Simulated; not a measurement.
# Rb2Sb2O4, r2SCAN: a self-consistent calculation at fixed positions

Program: an electronic-structure code (development build), plane waves with its own PAW datasets. The cell is a known structure type with other elements put in, then strained and with its atoms displaced. It was generated, and needn't be a real material.

## Input

Lengths are in Å, energies in eV and positions fractional. Keys for the starting density, mixing and convergence are left out.

```yaml
crystal:
  lattice:
    - [3.745807, 4.864137, 0.087649]
    - [3.940947, -5.025927, -0.022764]
    - [2.757687, -0.11233, -4.921438]
  atoms:
    - { symbol: Rb, position: [0.657492, 0.373271, 0.739313] }
    - { symbol: Rb, position: [0.370918, 0.651084, 0.226286] }
    - { symbol: Sb, position: [0.078469, 0.90484, 0.771288] }
    - { symbol: Sb, position: [0.905888, 0.082527, 0.247799] }
    - { symbol: O, position: [0.79295, 0.875217, 0.69957] }
    - { symbol: O, position: [0.129293, 0.208678, 0.782352] }
    - { symbol: O, position: [0.203986, 0.107793, 0.307677] }
    - { symbol: O, position: [0.880319, 0.782001, 0.193695] }
kpoints:
  mp_grid: { grid: [3, 3, 4], shift: [0.0, 0.0, 0.5] }
magnetization:
  spin_polarized: false
scf:
  occupations: { method: fermi_dirac }
  lower_state_search: "off"
hamiltonian:
  pseudopotentials: { kind: paw }
  xc: r2scan
basis:
  ecutwfc: 500
```

## Result

- Free energy: -21830.4953 eV per cell, -2728.8119 eV per atom (its zero depends on the PAW datasets)
- Energy extrapolated to zero smearing: -21830.4953 eV per cell
- Valence electrons: 72
- k-points at the start of the run: 18
- Spin: not polarised

Electrons near each atom are the smooth valence density's integral over a sphere (radii in Å: Rb 1.40, Sb 1.40, O 0.95). The spheres may overlap, only waves up to 11 Å⁻¹ are summed, and the values aren't ionic charges.

| Atom | Electrons |
|---|---|
| Rb 1 | 7.45 |
| Rb 2 | 7.45 |
| Sb 3 | 13.59 |
| Sb 4 | 13.28 |
| O 5 | 5.75 |
| O 6 | 5.71 |
| O 7 | 5.70 |
| O 8 | 5.71 |

Long-wave Fourier components of the smooth valence density, as the integral over the cell of the density times exp(-iG·r), in electrons:

| h k l | d, Å | Re | Im |
|---|---|---|---|
| 0 1 0 | 5.631 | 23.2 | 2.03 |
| 1 0 0 | 5.503 | 23.7 | 1.49 |
| 0 0 1 | 4.944 | 1.61 | 0.31 |
| 1 -1 0 | 4.941 | 26.8 | -0.86 |
| 0 1 1 | 4.842 | -0.28 | 1.37 |
| 1 0 1 | 4.663 | 1.89 | 0.28 |
| 1 1 1 | 3.745 | 1.64 | 0.21 |
| 1 -1 -1 | 3.535 | -17.1 | -1.00 |
| 1 -1 1 | 3.456 | 16.9 | 0.47 |
| 1 1 0 | 3.368 | 19.1 | -0.13 |
| 1 0 -1 | 3.133 | 1.29 | -1.52 |
| 0 1 -1 | 3.127 | -0.52 | 3.00 |
| 0 2 1 | 3.051 | -31.3 | -0.51 |
| 1 -2 0 | 2.989 | 11.3 | -0.04 |

This state isn't known to be the ground state.
